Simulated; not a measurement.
# KBr, a composed functional: a self-consistent calculation at fixed positions

Program: an electronic-structure code (development build), plane waves with its own PAW datasets. The cell is a known structure type with other elements put in, at an estimated volume. It was generated, and needn't be a real material.

## Input

Lengths are in Å, energies in eV and positions fractional. Keys for the starting density, mixing and convergence are left out.

```yaml
crystal:
  lattice:
    - [0.0, 3.279835, 3.279835]
    - [3.279835, 0.0, 3.279835]
    - [3.279835, 3.279835, 0.0]
  atoms:
    - { symbol: K, position: [0.0, 0.0, 0.0] }
    - { symbol: Br, position: [0.5, 0.5, 0.5] }
kpoints:
  mp_grid: { grid: [5, 5, 5], shift: [0.0, 0.0, 0.0] }
magnetization:
  spin_polarized: false
scf:
  occupations: { method: fermi_dirac }
  lower_state_search: "off"
hamiltonian:
  pseudopotentials: { kind: paw }
  xc: { exchange: r2scan, correlation: pbe }
basis:
  ecutwfc: 500
```

## Result

- Free energy: -4339.0632 eV per cell, -2169.5316 eV per atom (its zero depends on the PAW datasets)
- Energy extrapolated to zero smearing: -4339.0632 eV per cell
- Valence electrons: 16
- k-points at the start of the run: 10
- Spin: not polarised

Electrons near each atom are the smooth valence density's integral over a sphere (radii in Å: K 1.40, Br 1.40). The spheres may overlap, only waves up to 11 Å⁻¹ are summed, and the values aren't ionic charges.

| Atom | Electrons |
|---|---|
| K 1 | 7.83 |
| Br 2 | 6.16 |

Long-wave Fourier components of the smooth valence density, as its integral over the cell times exp(-iG·r), in electrons:

| h k l | d, Å | Re | Im |
|---|---|---|---|
| 0 0 1 | 3.787 | 1.87 | 0.00 |
| 0 1 0 | 3.787 | 1.87 | 0.00 |
| 1 0 0 | 3.787 | 1.87 | 0.00 |
| 1 1 1 | 3.787 | 1.87 | 0.00 |
| 0 1 1 | 3.280 | 8.86 | 0.00 |
| 1 0 1 | 3.280 | 8.86 | 0.00 |
| 1 1 0 | 3.280 | 8.86 | 0.00 |
| 0 1 -1 | 2.319 | 5.21 | 0.00 |
| 1 0 -1 | 2.319 | 5.21 | 0.00 |
| 1 1 2 | 2.319 | 5.21 | 0.00 |
| 1 2 1 | 2.319 | 5.21 | 0.00 |
| 1 -1 0 | 2.319 | 5.21 | 0.00 |
| 2 1 1 | 2.319 | 5.21 | 0.00 |
| 0 1 2 | 1.978 | 2.24 | 0.00 |

This state isn't known to be the ground state.
